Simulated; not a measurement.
# O3Sr2Cu, HSE06: a self-consistent calculation at fixed positions

Program: an electronic-structure code (development build), plane waves with its own PAW datasets. The cell matches entry 1530992 of the Crystallography Open Database, at 0.966 times its volume per atom.

## Input

Lengths are in Å, energies in eV and positions fractional. Keys for the starting density, mixing and convergence are left out.

```yaml
crystal:
  lattice:
    - [-6.28503552, 1.93543488, 1.73145777]
    - [6.28503552, -1.93543488, 1.73145777]
    - [6.28503552, 1.93543488, -1.73145777]
  atoms:
    - { symbol: O, position: [0.0, 0.0, 0.0], spin: 0.0 }
    - { symbol: Sr, position: [0.5, 0.3521, 0.8521], spin: 0.0 }
    - { symbol: Sr, position: [0.5, 0.6479, 0.1479], spin: 0.0 }
    - { symbol: Cu, position: [0.5, 0.0, 0.5], spin: 1.0 }
    - { symbol: O, position: [0.5, 0.1547, 0.6547], spin: 0.0 }
    - { symbol: O, position: [0.5, 0.8453, 0.3453], spin: 0.0 }
kpoints:
  mp_grid: { grid: [7, 5, 5], shift: [0, 0, 0] }
magnetization:
  spin_polarized: true
scf:
  occupations: { method: fermi_dirac }
hamiltonian:
  pseudopotentials: { kind: paw }
  xc: hse06
basis:
  ecutwfc: 420
```

## Result

- Free energy: -15424.3742 eV per cell, -2570.7290 eV per atom (its zero depends on the PAW datasets)
- Energy extrapolated to zero smearing: -15424.3742 eV per cell
- Valence electrons: 57
- k-points at the start of the run: 88
- Spin: collinear
- Total spin moment of the cell: about 1.0 μB

Electrons near each atom are the smooth valence density's integral over a sphere (radii in Å: O 0.95, Sr 1.40, Cu 1.40). The spheres may overlap, only waves up to 11 Å⁻¹ are summed, and the values aren't ionic charges. The spin moments are the program's own, from other spheres that don't overlap.

| Atom | Electrons | Spin moment, μB |
|---|---|---|
| O 1 | 5.76 | 0.14 |
| Sr 2 | 8.17 | 0.00 |
| Sr 3 | 8.17 | 0.00 |
| Cu 4 | 19.17 | 0.69 |
| O 5 | 5.70 | 0.09 |
| O 6 | 5.70 | 0.09 |

Long-wave Fourier components of the smooth valence density, as its integral over the cell times exp(-iG·r), in electrons:

| h k l | d, Å | Re | Im |
|---|---|---|---|
| 1 -1 -1 | 6.285 | 14.5 | 0.00 |
| 0 0 1 | 3.699 | -9.30 | 0.00 |
| 1 -1 0 | 3.699 | -9.30 | 0.00 |
| 0 1 0 | 3.338 | 19.2 | 0.00 |
| 1 0 -1 | 3.338 | 19.2 | 0.00 |
| 2 -2 -2 | 3.143 | 4.06 | 0.00 |
| 1 -1 -2 | 2.843 | -9.19 | 0.00 |
| 2 -2 -1 | 2.843 | -9.19 | 0.00 |
| 1 -2 -1 | 2.669 | 17.2 | 0.00 |
| 2 -1 -2 | 2.669 | 17.2 | 0.00 |
| 0 1 -1 | 2.581 | -25.2 | 0.00 |
| 1 0 0 | 2.581 | -25.2 | 0.00 |
| 0 1 1 | 2.387 | -4.34 | 0.00 |
| 1 0 -2 | 2.387 | -4.34 | 0.00 |

This state isn't known to be the ground state.
